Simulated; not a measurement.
# CdCr3N, B3LYP: a self-consistent calculation at fixed positions

Program: an electronic-structure code (development build), plane waves with its own PAW datasets. The cell is a known structure type with other elements put in, at an estimated volume. It was generated, and needn't be a real material.

## Input

Lengths are in Å, energies in eV and positions fractional. Keys for the starting density, mixing and convergence are left out.

```yaml
crystal:
  lattice:
    - [3.990663, 0.0, 0.0]
    - [0.0, 3.990663, 0.0]
    - [0.0, 0.0, 3.990663]
  atoms:
    - { symbol: Cd, position: [0.0, 0.0, 0.0] }
    - { symbol: Cr, position: [0.0, 0.5, 0.5], spin: 3.0 }
    - { symbol: Cr, position: [0.5, 0.0, 0.5], spin: -3.0 }
    - { symbol: Cr, position: [0.5, 0.5, 0.0], spin: 3.0 }
    - { symbol: "N", position: [0.5, 0.5, 0.5] }
kpoints:
  mp_grid: { grid: [5, 5, 5], shift: [0, 0, 0] }
magnetization:
  spin_polarized: true
scf:
  occupations: { method: cold, width: 0.2736 }
hamiltonian:
  pseudopotentials: { kind: paw }
  xc: b3lyp
basis:
  ecutwfc: 420
```

## Result

- Free energy: -18802.7944 eV per cell, -3760.5589 eV per atom (its zero depends on the PAW datasets)
- Energy extrapolated to zero smearing: -18802.7989 eV per cell
- Valence electrons: 67
- k-points at the start of the run: 18
- Spin: collinear
- Total spin moment of the cell: about 3.1 μB

Electrons near each atom are the smooth valence density's integral over a sphere (radii in Å: Cd 1.40, Cr 1.40, N 1.02). The spheres may overlap, only waves up to 11 Å⁻¹ are summed, and the values aren't ionic charges. The spin moments are the program's own, from other spheres that don't overlap.

| Atom | Electrons | Spin moment, μB |
|---|---|---|
| Cd 1 | 19.12 | -0.05 |
| Cr 2 | 13.71 | 2.69 |
| Cr 3 | 13.71 | -2.72 |
| Cr 4 | 13.71 | 2.69 |
| N 5 | 5.25 | -0.01 |

Long-wave Fourier components of the smooth valence density, as its integral over the cell times exp(-iG·r), in electrons:

| h k l | d, Å | Re | Im |
|---|---|---|---|
| 0 0 1 | 3.991 | 0.76 | 0.00 |
| 0 1 0 | 3.991 | 0.72 | 0.00 |
| 1 0 0 | 3.991 | 0.76 | 0.00 |
| 0 1 1 | 2.822 | 7.12 | 0.00 |
| 0 1 -1 | 2.822 | 7.12 | 0.00 |
| 1 0 1 | 2.822 | 7.14 | 0.00 |
| 1 0 -1 | 2.822 | 7.14 | 0.00 |
| 1 1 0 | 2.822 | 7.12 | 0.00 |
| 1 -1 0 | 2.822 | 7.12 | 0.00 |
| 1 1 1 | 2.304 | 31.1 | 0.00 |
| 1 1 -1 | 2.304 | 31.1 | 0.00 |
| 1 -1 1 | 2.304 | 31.1 | 0.00 |
| 1 -1 -1 | 2.304 | 31.1 | 0.00 |
| 0 0 2 | 1.995 | 31.3 | 0.00 |

This state isn't known to be the ground state. A hybrid can settle in a wrong state on a partly filled d or f shell, so these values are doubtful.
